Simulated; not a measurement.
# AsN3, r2SCAN0: a self-consistent calculation at fixed positions

Program: an electronic-structure code (development build), plane waves with its own PAW datasets. The cell is a known structure type with other elements put in, at an estimated volume. It was generated, and needn't be a real material.

## Input

Lengths are in Å, energies in eV and positions fractional. Keys for the starting density, mixing and convergence are left out.

```yaml
crystal:
  lattice:
    - [3.409309, 0.0, 0.0]
    - [0.0, 3.409309, 0.0]
    - [0.0, 0.0, 3.409309]
  atoms:
    - { symbol: As, position: [0.0, 0.0, 0.0] }
    - { symbol: "N", position: [0.0, 0.5, 0.5] }
    - { symbol: "N", position: [0.5, 0.0, 0.5] }
    - { symbol: "N", position: [0.5, 0.5, 0.0] }
kpoints:
  mp_grid: { grid: [3, 3, 3], shift: [0, 0, 0] }
magnetization:
  spin_polarized: false
scf:
  occupations: { method: fermi_dirac }
hamiltonian:
  pseudopotentials: { kind: paw }
  xc: r2scan0
basis:
  ecutwfc: 500
```

## Result

The hybrid ran on the mesh above. Its free energy and density were then corrected to a 5×5×5 mesh, by adding the change that an r2SCAN run showed between the two meshes.

- Free energy: -6001.8904 eV per cell, -1500.4726 eV per atom (its zero depends on the PAW datasets)
- Valence electrons: 30
- k-points at the start of the run: 4
- Spin: not polarised

Electrons near each atom are the smooth valence density's integral over a sphere (radii in Å: As 1.40, N 1.02). The spheres may overlap, only waves up to 11 Å⁻¹ are summed, and the values aren't ionic charges.

| Atom | Electrons |
|---|---|
| As 1 | 13.65 |
| N 2 | 4.37 |
| N 3 | 4.37 |
| N 4 | 4.37 |

Long-wave Fourier components of the smooth valence density, as its integral over the cell times exp(-iG·r), in electrons:

| h k l | d, Å | Re | Im |
|---|---|---|---|
| 0 0 1 | 3.409 | 7.07 | 0.00 |
| 0 1 0 | 3.409 | 7.07 | 0.00 |
| 1 0 0 | 3.409 | 7.07 | 0.00 |
| 0 1 1 | 2.411 | 5.73 | 0.00 |
| 0 1 -1 | 2.411 | 5.73 | 0.00 |
| 1 0 1 | 2.411 | 5.73 | 0.00 |
| 1 0 -1 | 2.411 | 5.73 | 0.00 |
| 1 1 0 | 2.411 | 5.73 | 0.00 |
| 1 -1 0 | 2.411 | 5.73 | 0.00 |
| 1 1 1 | 1.968 | 12.7 | 0.00 |
| 1 1 -1 | 1.968 | 12.7 | 0.00 |
| 1 -1 1 | 1.968 | 12.7 | 0.00 |
| 1 -1 -1 | 1.968 | 12.7 | 0.00 |
| 0 0 2 | 1.705 | 10.1 | 0.00 |

This state isn't known to be the ground state.
